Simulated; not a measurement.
# I2Br4Cl2Sb2, a composed functional: a self-consistent calculation at fixed positions

Program: an electronic-structure code (development build), plane waves with its own PAW datasets. The cell is a known structure type with other elements put in, at an estimated volume. It was generated, and needn't be a real material.

## Input

Lengths are in Å, energies in eV and positions fractional. Keys for the starting density, mixing and convergence are left out.

```yaml
crystal:
  lattice:
    - [6.747363, 0.0, 0.0]
    - [3.373681, -7.378955, 0.0]
    - [0.0, 0.0, -6.360909]
  atoms:
    - { symbol: I, position: [0.8711, 0.2578, 0.75] }
    - { symbol: I, position: [0.1289, 0.7422, 0.25] }
    - { symbol: Br, position: [0.2839, 0.0, 0.0] }
    - { symbol: Br, position: [0.7161, 0.0, 0.5] }
    - { symbol: Br, position: [0.7161, 0.0, 0.0] }
    - { symbol: Br, position: [0.2839, 0.0, 0.5] }
    - { symbol: Cl, position: [0.2468, 0.5064, 0.75] }
    - { symbol: Cl, position: [0.7532, 0.4936, 0.25] }
    - { symbol: Sb, position: [0.5694, 0.8612, 0.75] }
    - { symbol: Sb, position: [0.4306, 0.1388, 0.25] }
kpoints:
  mp_grid: { grid: [3, 3, 3], shift: [0.0, 0.0, 0.5] }
magnetization:
  spin_polarized: false
scf:
  occupations: { method: fermi_dirac }
  lower_state_search: "off"
hamiltonian:
  pseudopotentials: { kind: paw }
  xc: { exchange: { b88: 0.75, slater: 0.25 }, correlation: pbe }
basis:
  ecutwfc: 420
```

## Result

- Free energy: -41015.9685 eV per cell, -4101.5968 eV per atom (its zero depends on the PAW datasets)
- Energy extrapolated to zero smearing: -41015.7990 eV per cell
- Valence electrons: 106
- k-points at the start of the run: 8
- Spin: not polarised

Electrons near each atom are the smooth valence density's integral over a sphere (radii in Å: I 1.40, Br 1.40, Cl 1.28, Sb 1.40). The spheres may overlap, only waves up to 11 Å⁻¹ are summed, and the values aren't ionic charges.

| Atom | Electrons |
|---|---|
| I 1 | 15.01 |
| I 2 | 15.01 |
| Br 3 | 6.40 |
| Br 4 | 6.40 |
| Br 5 | 6.40 |
| Br 6 | 6.40 |
| Cl 7 | 6.03 |
| Cl 8 | 6.03 |
| Sb 9 | 13.43 |
| Sb 10 | 13.43 |

Long-wave Fourier components of the smooth valence density, as its integral over the cell times exp(-iG·r), in electrons:

| h k l | d, Å | Re | Im |
|---|---|---|---|
| 0 1 0 | 7.379 | 26.4 | 0.00 |
| 1 0 0 | 6.136 | -7.13 | 0.00 |
| 1 1 0 | 6.136 | -7.13 | 0.00 |
| 0 1 1 | 4.818 | 9.03 | 0.00 |
| 0 1 -1 | 4.818 | -9.03 | 0.00 |
| 1 0 1 | 4.416 | -18.0 | 0.00 |
| 1 0 -1 | 4.416 | 18.0 | 0.00 |
| 1 1 1 | 4.416 | 18.0 | 0.00 |
| 1 1 -1 | 4.416 | -18.0 | 0.00 |
| 1 2 0 | 3.975 | -28.4 | 0.00 |
| 1 -1 0 | 3.975 | -28.4 | 0.00 |
| 0 2 0 | 3.689 | -2.62 | 0.00 |
| 2 1 0 | 3.374 | 37.3 | 0.00 |
| 1 2 1 | 3.371 | 41.2 | 0.00 |

This state isn't known to be the ground state.
